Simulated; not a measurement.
# N2Cu4, r2SCANh: a self-consistent calculation at fixed positions

Program: an electronic-structure code (development build), plane waves with its own PAW datasets. The cell is a known structure type with other elements put in, then strained and with its atoms displaced. It was generated, and needn't be a real material.

## Input

Lengths are in Å, energies in eV and positions fractional. Keys for the starting density, mixing and convergence are left out.

```yaml
crystal:
  lattice:
    - [2.671797, 0.018097, -0.004116]
    - [0.031341, 4.765397, 0.02456]
    - [-0.006576, 0.02266, 4.421108]
  atoms:
    - { symbol: "N", position: [0.002252, 0.988823, 0.006724] }
    - { symbol: "N", position: [0.507801, 0.493779, 0.484001] }
    - { symbol: Cu, position: [0.99274, 0.35617, 0.248795], spin: 1.0 }
    - { symbol: Cu, position: [0.481677, 0.166939, 0.744691], spin: -1.0 }
    - { symbol: Cu, position: [0.995146, 0.642551, 0.754638], spin: 1.0 }
    - { symbol: Cu, position: [0.475847, 0.839314, 0.267482], spin: -1.0 }
kpoints:
  mp_grid: { grid: [4, 2, 2], shift: [0, 0, 0] }
magnetization:
  spin_polarized: true
scf:
  occupations: { method: fermi_dirac }
hamiltonian:
  pseudopotentials: { kind: paw }
  xc: r2scanh
basis:
  ecutwfc: 500
```

## Result

The hybrid ran on the mesh above. Its free energy and density were then corrected to a 7×4×4 mesh, by adding the change that an r2SCAN run showed between the two meshes.

- Free energy: -27286.1931 eV per cell, -4547.6989 eV per atom (its zero depends on the PAW datasets)
- Valence electrons: 86
- k-points at the start of the run: 12
- Spin: collinear
- Total spin moment of the cell: about 1.2 μB

Electrons near each atom are the smooth valence density's integral over a sphere (radii in Å: N 1.02, Cu 1.40). The spheres may overlap, only waves up to 11 Å⁻¹ are summed, and the values aren't ionic charges. The spin moments are the program's own, from other spheres that don't overlap.

| Atom | Electrons | Spin moment, μB |
|---|---|---|
| N 1 | 5.03 | 0.20 |
| N 2 | 5.23 | 0.22 |
| Cu 3 | 19.66 | 0.23 |
| Cu 4 | 19.34 | 0.17 |
| Cu 5 | 19.34 | 0.18 |
| Cu 6 | 19.55 | 0.22 |

Long-wave Fourier components of the smooth valence density, as its integral over the cell times exp(-iG·r), in electrons:

| h k l | d, Å | Re | Im |
|---|---|---|---|
| 0 1 0 | 4.765 | -3.58 | -0.29 |
| 0 0 1 | 4.421 | -1.73 | -0.49 |
| 0 1 1 | 3.258 | 7.83 | -0.66 |
| 0 1 -1 | 3.224 | 3.48 | 0.04 |
| 1 0 0 | 2.672 | 0.24 | -2.52 |
| 0 2 0 | 2.382 | -12.6 | 1.00 |
| 1 1 0 | 2.344 | -23.1 | -1.98 |
| 1 -1 0 | 2.317 | -24.0 | -3.08 |
| 1 0 -1 | 2.290 | 7.63 | 0.08 |
| 1 0 1 | 2.283 | 7.12 | 0.14 |
| 0 0 2 | 2.211 | -44.1 | 2.70 |
| 0 2 1 | 2.106 | 44.7 | -1.96 |
| 0 2 -1 | 2.088 | -43.1 | 0.07 |
| 1 1 1 | 2.073 | -38.1 | -2.24 |

This state isn't known to be the ground state.
